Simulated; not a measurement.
# V2O2Bi2, PBE: a self-consistent calculation at fixed positions

Program: an electronic-structure code (development build), plane waves with its own PAW datasets. The cell is a known structure type with other elements put in, then strained and with its atoms displaced. It was generated, and needn't be a real material.

## Input

Lengths are in Å, energies in eV and positions fractional. Keys for the starting density, mixing and convergence are left out.

```yaml
crystal:
  lattice:
    - [3.725479, 0.035515, -0.092837]
    - [0.031799, 3.436311, -0.018111]
    - [-0.207191, -0.045143, 8.523522]
  atoms:
    - { symbol: V, position: [0.278847, 0.23159, 0.086127] }
    - { symbol: V, position: [0.750905, 0.727965, 0.87867] }
    - { symbol: O, position: [0.214173, 0.743253, 0.954342] }
    - { symbol: O, position: [0.750689, 0.308269, 0.040738] }
    - { symbol: Bi, position: [0.274224, 0.759103, 0.325892] }
    - { symbol: Bi, position: [0.705575, 0.263896, 0.671855] }
kpoints:
  mp_grid: { grid: [5, 5, 2], shift: [0.0, 0.0, 0.5] }
magnetization:
  spin_polarized: false
scf:
  occupations: { method: fermi_dirac }
  lower_state_search: "off"
hamiltonian:
  pseudopotentials: { kind: paw }
  xc: pbe
basis:
  ecutwfc: 420
```

## Result

- Free energy: -31751.8000 eV per cell, -5291.9667 eV per atom (its zero depends on the PAW datasets)
- Energy extrapolated to zero smearing: -31751.7045 eV per cell
- Valence electrons: 68
- k-points at the start of the run: 25
- Spin: not polarised

Electrons near each atom are the smooth valence density's integral over a sphere (radii in Å: V 1.40, O 0.95, Bi 1.40). The spheres may overlap, only waves up to 11 Å⁻¹ are summed, and the values aren't ionic charges.

| Atom | Electrons |
|---|---|
| V 1 | 12.86 |
| V 2 | 13.00 |
| O 3 | 5.77 |
| O 4 | 5.75 |
| Bi 5 | 12.90 |
| Bi 6 | 13.09 |

Long-wave Fourier components of the smooth valence density, as its integral over the cell times exp(-iG·r), in electrons:

| h k l | d, Å | Re | Im |
|---|---|---|---|
| 0 0 1 | 8.515 | 17.5 | 2.22 |
| 0 0 2 | 4.258 | 1.89 | 1.26 |
| 1 0 0 | 3.722 | -4.66 | 0.12 |
| 1 0 -1 | 3.473 | 25.7 | -1.11 |
| 0 1 0 | 3.436 | -2.42 | 0.29 |
| 1 0 1 | 3.350 | -22.1 | -0.68 |
| 0 1 -1 | 3.197 | -3.74 | 1.26 |
| 0 1 1 | 3.175 | 0.32 | -2.92 |
| 1 0 -2 | 2.873 | 0.59 | -5.53 |
| 0 0 3 | 2.838 | 14.7 | -1.38 |
| 1 0 2 | 2.736 | 2.99 | -0.20 |
| 0 1 -2 | 2.687 | 28.7 | -2.83 |
| 0 1 2 | 2.661 | -30.3 | -3.64 |
| 1 1 0 | 2.548 | 5.62 | -0.99 |

This state isn't known to be the ground state.
